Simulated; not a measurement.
# Dy2Te4, a composed functional: a self-consistent calculation at fixed positions

Program: an electronic-structure code (development build), plane waves with its own PAW datasets. The cell is a known structure type with other elements put in, at an estimated volume. It was generated, and needn't be a real material.

## Input

Lengths are in Å, energies in eV and positions fractional. Keys for the starting density, mixing and convergence are left out.

```yaml
crystal:
  lattice:
    - [0.0, 4.656337, 4.656337]
    - [4.656337, 0.0, 4.656337]
    - [4.656337, 4.656337, 0.0]
  atoms:
    - { symbol: Dy, position: [0.0, 0.0, 0.0] }
    - { symbol: Dy, position: [0.25, 0.25, 0.25] }
    - { symbol: Te, position: [0.625, 0.625, 0.625] }
    - { symbol: Te, position: [0.125, 0.625, 0.625] }
    - { symbol: Te, position: [0.625, 0.625, 0.125] }
    - { symbol: Te, position: [0.625, 0.125, 0.625] }
kpoints:
  mp_grid: { grid: [2, 2, 2], shift: [0, 0, 0] }
magnetization:
  spin_polarized: false
scf:
  occupations: { method: fermi_dirac, width: 0.0498 }
hamiltonian:
  pseudopotentials: { kind: paw }
  xc:
    exchange: pbe
    correlation: pbe
    exx: { coeff: 0.172, omega: 0.131 }
basis:
  ecutwfc: 420
```

## Result

The hybrid ran on the mesh above. Its free energy and density were then corrected to a 4×4×4 mesh, by adding the change that a PBE run showed between the two meshes.

- Free energy: -49134.5977 eV per cell, -8189.0996 eV per atom (its zero depends on the PAW datasets)
- Valence electrons: 104
- Spin: not polarised

Electrons near each atom are the smooth valence density's integral over a sphere (radii in Å: Dy 1.40, Te 1.40). The spheres may overlap, only waves up to 11 Å⁻¹ are summed, and the values aren't ionic charges.

| Atom | Electrons |
|---|---|
| Dy 1 | 17.77 |
| Dy 2 | 17.77 |
| Te 3 | 14.01 |
| Te 4 | 14.01 |
| Te 5 | 14.01 |
| Te 6 | 14.01 |

Long-wave Fourier components of the smooth valence density, as its integral over the cell times exp(-iG·r), in electrons:

| h k l | d, Å | Re | Im |
|---|---|---|---|
| 0 0 1 | 5.377 | -2.05 | 2.05 |
| 0 1 0 | 5.377 | -2.05 | 2.05 |
| 1 0 0 | 5.377 | -2.05 | 2.05 |
| 1 1 1 | 5.377 | -2.05 | -2.05 |
| 0 1 -1 | 3.292 | 26.8 | 0.00 |
| 1 0 -1 | 3.292 | 26.8 | 0.00 |
| 1 1 2 | 3.292 | 26.8 | 0.00 |
| 1 2 1 | 3.292 | 26.8 | 0.00 |
| 1 -1 0 | 3.292 | 26.8 | 0.00 |
| 2 1 1 | 3.292 | 26.8 | 0.00 |
| 0 1 2 | 2.808 | 24.7 | 24.7 |
| 0 2 1 | 2.808 | 24.7 | 24.7 |
| 1 0 2 | 2.808 | 24.7 | 24.7 |
| 1 1 -1 | 2.808 | 24.7 | -24.7 |

This state isn't known to be the ground state.
